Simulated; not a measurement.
# NaYO2, PBE: a self-consistent calculation at fixed positions

Program: an electronic-structure code (development build), plane waves with its own PAW datasets. The cell is a known structure type with other elements put in, at an estimated volume. It was generated, and needn't be a real material.

## Input

Lengths are in Å, energies in eV and positions fractional. Keys for the starting density, mixing and convergence are left out.

```yaml
crystal:
  lattice:
    - [1.692303, 2.931151, 0.0]
    - [-1.692303, 2.931151, 0.0]
    - [-1.692303, 0.977047, 5.532163]
  atoms:
    - { symbol: Na, position: [0.5, 0.0, 0.5] }
    - { symbol: "Y", position: [0.0, 0.0, 0.0] }
    - { symbol: O, position: [0.264, 0.472, 0.792] }
    - { symbol: O, position: [0.736, 0.528, 0.208] }
kpoints:
  mp_grid: { grid: [6, 6, 3], shift: [0.0, 0.5, 0.5] }
magnetization:
  spin_polarized: false
scf:
  occupations: { method: fermi_dirac, width: 0.1421 }
  lower_state_search: "off"
hamiltonian:
  pseudopotentials: { kind: paw }
  xc: pbe
basis:
  ecutwfc: 420
```

## Result

- Free energy: -6476.1602 eV per cell, -1619.0400 eV per atom (its zero depends on the PAW datasets)
- Energy extrapolated to zero smearing: -6476.1602 eV per cell
- Valence electrons: 32
- k-points at the start of the run: 33
- Spin: not polarised

Electrons near each atom are the smooth valence density's integral over a sphere (radii in Å: Na 1.40, Y 1.40, O 0.95). The spheres may overlap, only waves up to 11 Å⁻¹ are summed, and the values aren't ionic charges.

| Atom | Electrons |
|---|---|
| Na 1 | 8.35 |
| Y 2 | 9.17 |
| O 3 | 5.70 |
| O 4 | 5.70 |

Long-wave Fourier components of the smooth valence density, as the integral over the cell of the density times exp(-iG·r), in electrons:

| h k l | d, Å | Re | Im |
|---|---|---|---|
| 0 0 1 | 5.532 | 3.42 | 0.00 |
| 1 0 0 | 2.886 | -2.30 | 0.00 |
| 1 1 0 | 2.886 | -2.30 | 0.00 |
| 0 1 1 | 2.886 | -2.30 | 0.00 |
| 0 0 2 | 2.766 | 3.84 | 0.00 |
| 1 0 -1 | 2.764 | 2.73 | 0.00 |
| 0 1 0 | 2.764 | 2.73 | 0.00 |
| 1 1 1 | 2.764 | 2.73 | 0.00 |
| 1 1 -1 | 2.394 | 17.1 | 0.00 |
| 0 1 2 | 2.394 | 17.1 | 0.00 |
| 1 0 1 | 2.394 | 17.1 | 0.00 |
| 0 1 -1 | 2.197 | -5.18 | 0.00 |
| 1 0 -2 | 2.197 | -5.18 | 0.00 |
| 1 1 2 | 2.197 | -5.18 | 0.00 |

This state isn't known to be the ground state.
